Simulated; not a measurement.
# O3PbTi, r2SCAN: a self-consistent calculation at fixed positions

Program: an electronic-structure code (development build), plane waves with its own PAW datasets. The cell is strained, with displaced atoms. It was generated, and needn't be a real material.

## Input

Lengths are in Å, energies in eV and positions fractional. Keys for the starting density, mixing and convergence are left out.

```yaml
crystal:
  lattice:
    - [3.83435514, 0.01878135, -0.06620074]
    - [0.01878135, 3.8104067, -0.00326615]
    - [-0.07011625, -0.00345933, 4.08559182]
  atoms:
    - { symbol: O, position: [0.51128481, 0.99242596, 0.62398455] }
    - { symbol: O, position: [0.99216207, 0.49939233, 0.61266683] }
    - { symbol: O, position: [0.49443128, 0.51937841, 0.12347794] }
    - { symbol: Pb, position: [0.98966219, 0.00949169, 0.99654236] }
    - { symbol: Ti, position: [0.50889415, 0.49652582, 0.51930644] }
kpoints:
  mp_grid: { grid: [5, 5, 5], shift: [0.5, 0.5, 0.5] }
magnetization:
  spin_polarized: false
scf:
  occupations: { method: fermi_dirac }
  lower_state_search: "off"
hamiltonian:
  pseudopotentials: { kind: paw }
  xc: r2scan
basis:
  ecutwfc: 500
```

## Result

- Free energy: -16135.3649 eV per cell, -3227.0730 eV per atom (its zero depends on the PAW datasets)
- Energy extrapolated to zero smearing: -16135.3649 eV per cell
- Valence electrons: 44
- k-points at the start of the run: 63
- Spin: not polarised

Electrons near each atom are the smooth valence density's integral over a sphere (radii in Å: O 0.95, Pb 1.40, Ti 1.40). The spheres may overlap, only waves up to 11 Å⁻¹ are summed, and the values aren't ionic charges.

| Atom | Electrons |
|---|---|
| O 1 | 5.80 |
| O 2 | 5.79 |
| O 3 | 5.87 |
| Pb 4 | 11.90 |
| Ti 5 | 12.78 |

Long-wave Fourier components of the smooth valence density, as the integral over the cell of the density times exp(-iG·r), in electrons:

| h k l | d, Å | Re | Im |
|---|---|---|---|
| 0 0 1 | 4.084 | -3.10 | 4.61 |
| 1 0 0 | 3.833 | -4.33 | 1.50 |
| 0 1 0 | 3.810 | -4.31 | 0.12 |
| 1 0 -1 | 2.844 | 11.1 | -2.56 |
| 0 1 -1 | 2.788 | 10.5 | -2.55 |
| 0 1 1 | 2.784 | 11.0 | 2.48 |
| 1 0 1 | 2.748 | 9.68 | 1.63 |
| 1 1 0 | 2.715 | 9.07 | -0.71 |
| 1 -1 0 | 2.689 | 8.90 | 1.26 |
| 1 1 -1 | 2.288 | 7.81 | 6.79 |
| 1 -1 -1 | 2.270 | 7.28 | 7.92 |
| 1 1 1 | 2.235 | 7.29 | -6.45 |
| 1 -1 1 | 2.222 | 7.53 | -5.18 |
| 0 0 2 | 2.042 | 9.74 | -10.5 |

This state isn't known to be the ground state.
